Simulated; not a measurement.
# Cu4Zn2Si2S8, r2SCAN: a self-consistent calculation at fixed positions

Program: an electronic-structure code (development build), plane waves with its own PAW datasets. The cell is strained, with displaced atoms. It was generated, and needn't be a real material.

## Input

Lengths are in Å, energies in eV and positions fractional. Keys for the starting density, mixing and convergence are left out.

```yaml
crystal:
  lattice:
    - [7.38136, -0.218626, -0.06287]
    - [-0.188134, 6.30075, -0.149428]
    - [-0.051898, -0.143342, 6.149797]
  atoms:
    - { symbol: Cu, position: [0.236849, 0.17394, 0.322446] }
    - { symbol: Cu, position: [0.257513, 0.833667, 0.844541] }
    - { symbol: Cu, position: [0.762561, 0.165342, 0.336677] }
    - { symbol: Cu, position: [0.758036, 0.837452, 0.823796] }
    - { symbol: Zn, position: [0.01052, 0.351218, 0.834517] }
    - { symbol: Zn, position: [0.505457, 0.668701, 0.33882] }
    - { symbol: Si, position: [0.997221, 0.680551, 0.33461] }
    - { symbol: Si, position: [0.500758, 0.317402, 0.845385] }
    - { symbol: S, position: [0.015296, 0.367549, 0.455959] }
    - { symbol: S, position: [0.501748, 0.645016, 0.960603] }
    - { symbol: S, position: [0.009859, 0.675846, 0.995442] }
    - { symbol: S, position: [0.500673, 0.320905, 0.491209] }
    - { symbol: S, position: [0.251789, 0.179028, 0.955248] }
    - { symbol: S, position: [0.233999, 0.820511, 0.44817] }
    - { symbol: S, position: [0.7419, 0.185396, 0.976191] }
    - { symbol: S, position: [0.760717, 0.834498, 0.434086] }
kpoints:
  mp_grid: { grid: [3, 3, 3], shift: [0.0, 0.0, 0.0] }
magnetization:
  spin_polarized: false
scf:
  occupations: { method: tetrahedron }
  lower_state_search: "off"
hamiltonian:
  pseudopotentials: { kind: paw }
  xc: r2scan
basis:
  ecutwfc: 500
```

## Result

- Free energy: -41710.6815 eV per cell, -2606.9176 eV per atom (its zero depends on the PAW datasets)
- Valence electrons: 156
- k-points at the start of the run: 14
- Spin: not polarised

Electrons near each atom are the smooth valence density's integral over a sphere (radii in Å: Cu 1.40, Zn 1.40, Si 1.40, S 1.32). The spheres may overlap, only waves up to 11 Å⁻¹ are summed, and the values aren't ionic charges.

| Atom | Electrons |
|---|---|
| Cu 1 | 18.78 |
| Cu 2 | 18.73 |
| Cu 3 | 18.88 |
| Cu 4 | 18.56 |
| Zn 5 | 11.55 |
| Zn 6 | 11.52 |
| Si 7 | 4.29 |
| Si 8 | 3.96 |
| S 9 | 5.62 |
| S 10 | 5.56 |
| S 11 | 5.67 |
| S 12 | 5.52 |
| S 13 | 5.65 |
| S 14 | 5.65 |
| S 15 | 5.57 |
| S 16 | 5.69 |

Long-wave Fourier components of the smooth valence density, as the integral over the cell of the density times exp(-iG·r), in electrons:

| h k l | d, Å | Re | Im |
|---|---|---|---|
| 1 0 0 | 7.371 | 3.47 | -1.03 |
| 0 1 0 | 6.287 | 19.1 | 0.09 |
| 0 0 1 | 6.144 | 1.26 | -2.22 |
| 1 -1 0 | 4.932 | 1.13 | 15.0 |
| 1 0 -1 | 4.764 | 6.17 | -12.3 |
| 1 0 1 | 4.676 | 5.87 | 5.67 |
| 1 1 0 | 4.647 | -0.73 | -11.2 |
| 0 1 -1 | 4.503 | 30.7 | 18.0 |
| 0 1 1 | 4.293 | -30.1 | 16.4 |
| 1 -1 1 | 3.893 | -3.34 | -10.4 |
| 1 -1 -1 | 3.800 | -6.97 | 4.52 |
| 1 1 -1 | 3.794 | -0.62 | 6.82 |
| 2 0 0 | 3.685 | -41.3 | -0.61 |
| 1 1 1 | 3.625 | -5.88 | -8.37 |

This state isn't known to be the ground state.
